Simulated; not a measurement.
# NiMo2Si2, PBE0: a self-consistent calculation at fixed positions

Program: an electronic-structure code (development build), plane waves with its own PAW datasets. The cell is a known structure type with other elements put in, at an estimated volume. It was generated, and needn't be a real material.

## Input

Lengths are in Å, energies in eV and positions fractional. Keys for the starting density, mixing and convergence are left out.

```yaml
crystal:
  lattice:
    - [0.0, 0.0, 3.552981]
    - [3.949619, -2.541834, 1.776491]
    - [3.949619, 2.541834, -1.776491]
  atoms:
    - { symbol: Ni, position: [0.0, 0.0, 0.0] }
    - { symbol: Mo, position: [0.5, 0.7, 0.7] }
    - { symbol: Mo, position: [0.5, 0.3, 0.3] }
    - { symbol: Si, position: [0.8, 0.7, 0.3] }
    - { symbol: Si, position: [0.2, 0.3, 0.7] }
kpoints:
  mp_grid: { grid: [4, 3, 3], shift: [0, 0, 0] }
magnetization:
  spin_polarized: false
scf:
  occupations: { method: fermi_dirac, width: 0.0785 }
hamiltonian:
  pseudopotentials: { kind: paw }
  xc: pbe0
basis:
  ecutwfc: 420
```

## Result

The hybrid ran on the mesh above. Its free energy and density were then corrected to a 6×4×4 mesh, by adding the change that a PBE run showed between the two meshes.

- Free energy: -17026.3100 eV per cell, -3405.2620 eV per atom (its zero depends on the PAW datasets)
- Valence electrons: 54
- k-points at the start of the run: 14
- Spin: not polarised

Electrons near each atom are the smooth valence density's integral over a sphere (radii in Å: Ni 1.38, Mo 1.40, Si 1.40). The spheres may overlap, only waves up to 11 Å⁻¹ are summed, and the values aren't ionic charges.

| Atom | Electrons |
|---|---|
| Ni 1 | 18.05 |
| Mo 2 | 12.56 |
| Mo 3 | 12.56 |
| Si 4 | 4.16 |
| Si 5 | 4.16 |

Long-wave Fourier components of the smooth valence density, as its integral over the cell times exp(-iG·r), in electrons:

| h k l | d, Å | Re | Im |
|---|---|---|---|
| 0 0 1 | 4.275 | 7.89 | 0.00 |
| 0 1 0 | 4.275 | 7.89 | 0.00 |
| 0 1 1 | 3.950 | 3.39 | 0.00 |
| 1 0 -1 | 3.240 | 16.7 | 0.00 |
| 1 1 0 | 3.240 | 16.7 | 0.00 |
| 1 0 0 | 2.912 | -0.62 | 0.00 |
| 1 1 -1 | 2.912 | -0.62 | 0.00 |
| 0 1 -1 | 2.542 | 24.2 | 0.00 |
| 1 0 -2 | 2.344 | 21.1 | 0.00 |
| 1 1 1 | 2.344 | 21.1 | 0.00 |
| 1 2 0 | 2.344 | 21.1 | 0.00 |
| 1 -1 -1 | 2.344 | 21.1 | 0.00 |
| 0 1 2 | 2.338 | 20.5 | 0.00 |
| 0 2 1 | 2.338 | 20.5 | 0.00 |

This state isn't known to be the ground state.
